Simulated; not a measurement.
# NBa2H, PBE: a self-consistent calculation at fixed positions

Program: an electronic-structure code (development build), plane waves with its own PAW datasets. The cell is strained, with displaced atoms. It was generated, and needn't be a real material.

## Input

Lengths are in Å, energies in eV and positions fractional. Keys for the starting density, mixing and convergence are left out.

```yaml
crystal:
  lattice:
    - [4.03777, 0.011726, -0.004698]
    - [-2.00873, 3.491119, 0.027823]
    - [-0.014742, -2.28141, 6.830629]
  atoms:
    - { symbol: "N", position: [0.524913, 0.034967, 0.472611] }
    - { symbol: Ba, position: [0.146265, 0.467875, 0.734966] }
    - { symbol: Ba, position: [0.797476, 0.523115, 0.232077] }
    - { symbol: H, position: [0.949285, 0.905253, 0.968489] }
kpoints:
  mp_grid: { grid: [5, 5, 3], shift: [0.5, 0.0, 0.5] }
magnetization:
  spin_polarized: false
scf:
  occupations: { method: fermi_dirac }
  lower_state_search: "off"
hamiltonian:
  pseudopotentials: { kind: paw }
  xc: pbe
basis:
  ecutwfc: 420
```

## Result

- Free energy: -12300.3691 eV per cell, -3075.0923 eV per atom (its zero depends on the PAW datasets)
- Energy extrapolated to zero smearing: -12300.3671 eV per cell
- Valence electrons: 26
- k-points at the start of the run: 38
- Spin: not polarised

Electrons near each atom are the smooth valence density's integral over a sphere (radii in Å: N 1.02, Ba 1.40, H 0.66). The spheres may overlap, only waves up to 11 Å⁻¹ are summed, and the values aren't ionic charges.

| Atom | Electrons |
|---|---|
| N 1 | 4.55 |
| Ba 2 | 7.41 |
| Ba 3 | 7.40 |
| H 4 | 0.64 |

Long-wave Fourier components of the smooth valence density, as its integral over the cell times exp(-iG·r), in electrons:

| h k l | d, Å | Re | Im |
|---|---|---|---|
| 0 0 1 | 6.847 | -3.80 | -0.65 |
| 1 0 0 | 3.459 | 0.83 | 1.61 |
| 1 -1 0 | 3.444 | -5.60 | -0.86 |
| 0 1 -1 | 3.439 | -4.37 | 2.02 |
| 0 0 2 | 3.424 | -3.82 | -0.09 |
| 0 1 0 | 3.325 | -3.60 | -0.56 |
| 1 0 -1 | 3.312 | -2.68 | -1.66 |
| 1 -1 1 | 3.293 | -2.94 | -1.10 |
| 1 0 1 | 2.902 | 9.74 | 2.05 |
| 1 -1 -1 | 2.898 | 10.3 | -0.49 |
| 0 1 -2 | 2.871 | 9.78 | -2.76 |
| 0 1 1 | 2.682 | -1.74 | 0.78 |
| 1 0 -2 | 2.660 | -4.55 | 1.49 |
| 1 -1 2 | 2.647 | -0.75 | -0.61 |

This state isn't known to be the ground state.
